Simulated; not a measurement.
# Ni2La2Cs2Se6, a composed functional: a self-consistent calculation at fixed positions

Program: an electronic-structure code (development build), plane waves with its own PAW datasets. The cell is a known structure type with other elements put in, at an estimated volume. It was generated, and needn't be a real material.

## Input

Lengths are in Å, energies in eV and positions fractional. Keys for the starting density, mixing and convergence are left out.

```yaml
crystal:
  lattice:
    - [4.339027, 0.0, 0.0]
    - [2.169513, -7.754623, 0.0]
    - [0.0, 0.0, -11.246641]
  atoms:
    - { symbol: Ni, position: [0.45581, 0.08838, 0.75] }
    - { symbol: Ni, position: [0.54419, 0.91162, 0.25] }
    - { symbol: La, position: [0.0, 0.0, 0.0] }
    - { symbol: La, position: [0.0, 0.0, 0.5] }
    - { symbol: Cs, position: [0.74254, 0.51492, 0.75] }
    - { symbol: Cs, position: [0.25746, 0.48508, 0.25] }
    - { symbol: Se, position: [0.37349, 0.25302, 0.9474] }
    - { symbol: Se, position: [0.62651, 0.74698, 0.4474] }
    - { symbol: Se, position: [0.62651, 0.74698, 0.0526] }
    - { symbol: Se, position: [0.37349, 0.25302, 0.5526] }
    - { symbol: Se, position: [0.06187, 0.87626, 0.75] }
    - { symbol: Se, position: [0.93813, 0.12374, 0.25] }
kpoints:
  mp_grid: { grid: [4, 3, 2], shift: [0.5, 0.0, 0.5] }
magnetization:
  spin_polarized: false
scf:
  occupations: { method: fermi_dirac }
  lower_state_search: "off"
hamiltonian:
  pseudopotentials: { kind: paw }
  xc: { exchange: rpw86, correlation: lyp }
basis:
  ecutwfc: 420
```

## Result

- Free energy: -68809.7845 eV per cell, -5734.1487 eV per atom (its zero depends on the PAW datasets)
- Energy extrapolated to zero smearing: -68809.5029 eV per cell
- Valence electrons: 172
- k-points at the start of the run: 6
- Spin: not polarised

Electrons near each atom are the smooth valence density's integral over a sphere (radii in Å: Ni 1.38, La 1.40, Cs 1.40, Se 1.40). The spheres may overlap, only waves up to 11 Å⁻¹ are summed, and the values aren't ionic charges.

| Atom | Electrons |
|---|---|
| Ni 1 | 17.22 |
| Ni 2 | 17.22 |
| La 3 | 8.19 |
| La 4 | 8.19 |
| Cs 5 | 6.68 |
| Cs 6 | 6.68 |
| Se 7 | 15.04 |
| Se 8 | 15.04 |
| Se 9 | 15.04 |
| Se 10 | 15.04 |
| Se 11 | 15.03 |
| Se 12 | 15.03 |

Long-wave Fourier components of the smooth valence density, as its integral over the cell times exp(-iG·r), in electrons:

| h k l | d, Å | Re | Im |
|---|---|---|---|
| 0 1 0 | 7.755 | 52.8 | 0.00 |
| 0 1 1 | 6.384 | 14.9 | 0.00 |
| 0 1 -1 | 6.384 | -14.9 | 0.00 |
| 0 0 2 | 5.623 | -13.1 | 0.00 |
| 0 1 2 | 4.552 | -22.6 | 0.00 |
| 0 1 -2 | 4.552 | -22.6 | 0.00 |
| 1 0 0 | 4.179 | -30.1 | 0.00 |
| 1 1 0 | 4.179 | -30.1 | 0.00 |
| 1 0 1 | 3.917 | 20.5 | 0.00 |
| 1 0 -1 | 3.917 | -20.5 | 0.00 |
| 1 1 1 | 3.917 | -20.5 | 0.00 |
| 1 1 -1 | 3.917 | 20.5 | 0.00 |
| 0 2 0 | 3.877 | -16.4 | 0.00 |
| 0 2 1 | 3.666 | 2.77 | 0.00 |

This state isn't known to be the ground state.
